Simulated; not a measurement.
# RbZn4Cu3, a composed functional: a self-consistent calculation at fixed positions

Program: an electronic-structure code (development build), plane waves with its own PAW datasets. The cell is a known structure type with other elements put in, at an estimated volume. It was generated, and needn't be a real material.

## Input

Lengths are in Å, energies in eV and positions fractional. Keys for the starting density, mixing and convergence are left out.

```yaml
crystal:
  lattice:
    - [3.933788, 0.0, 0.0]
    - [0.0, 3.933788, 0.0]
    - [0.0, 0.0, 9.765156]
  atoms:
    - { symbol: Rb, position: [0.0, 0.0, 0.5] }
    - { symbol: Zn, position: [0.0, 0.5, 0.15912] }
    - { symbol: Zn, position: [0.5, 0.0, 0.15912] }
    - { symbol: Zn, position: [0.0, 0.5, 0.84088] }
    - { symbol: Zn, position: [0.5, 0.0, 0.84088] }
    - { symbol: Cu, position: [0.5, 0.5, 0.29233] }
    - { symbol: Cu, position: [0.5, 0.5, 0.70767] }
    - { symbol: Cu, position: [0.0, 0.0, 0.0] }
kpoints:
  mp_grid: { grid: [5, 5, 2], shift: [0.0, 0.0, 0.5] }
magnetization:
  spin_polarized: false
scf:
  occupations: { method: cold, width: 0.153 }
  lower_state_search: "off"
hamiltonian:
  pseudopotentials: { kind: paw }
  xc: { exchange: r2scan, correlation: pbesol }
basis:
  ecutwfc: 500
```

## Result

- Free energy: -36512.5523 eV per cell, -4564.0690 eV per atom (its zero depends on the PAW datasets)
- Energy extrapolated to zero smearing: -36512.5395 eV per cell
- Valence electrons: 114
- k-points at the start of the run: 6
- Spin: not polarised

Electrons near each atom are the smooth valence density's integral over a sphere (radii in Å: Rb 1.40, Zn 1.40, Cu 1.40). The spheres may overlap, only waves up to 11 Å⁻¹ are summed, and the values aren't ionic charges.

| Atom | Electrons |
|---|---|
| Rb 1 | 7.48 |
| Zn 2 | 11.39 |
| Zn 3 | 11.39 |
| Zn 4 | 11.39 |
| Zn 5 | 11.39 |
| Cu 6 | 18.53 |
| Cu 7 | 18.53 |
| Cu 8 | 18.75 |

Long-wave Fourier components of the smooth valence density, as its integral over the cell times exp(-iG·r), in electrons:

| h k l | d, Å | Re | Im |
|---|---|---|---|
| 0 0 1 | 9.765 | 25.5 | 0.00 |
| 0 0 2 | 4.883 | -23.2 | 0.00 |
| 0 1 0 | 3.934 | -10.6 | 0.00 |
| 1 0 0 | 3.934 | -10.6 | 0.00 |
| 0 1 1 | 3.649 | 18.8 | 0.00 |
| 0 1 -1 | 3.649 | 18.8 | 0.00 |
| 1 0 1 | 3.649 | 18.8 | 0.00 |
| 1 0 -1 | 3.649 | 18.8 | 0.00 |
| 0 0 3 | 3.255 | -2.63 | 0.00 |
| 0 1 2 | 3.063 | 44.4 | 0.00 |
| 0 1 -2 | 3.063 | 44.4 | 0.00 |
| 1 0 2 | 3.063 | 44.4 | 0.00 |
| 1 0 -2 | 3.063 | 44.4 | 0.00 |
| 1 1 0 | 2.782 | 13.7 | 0.00 |

This state isn't known to be the ground state.
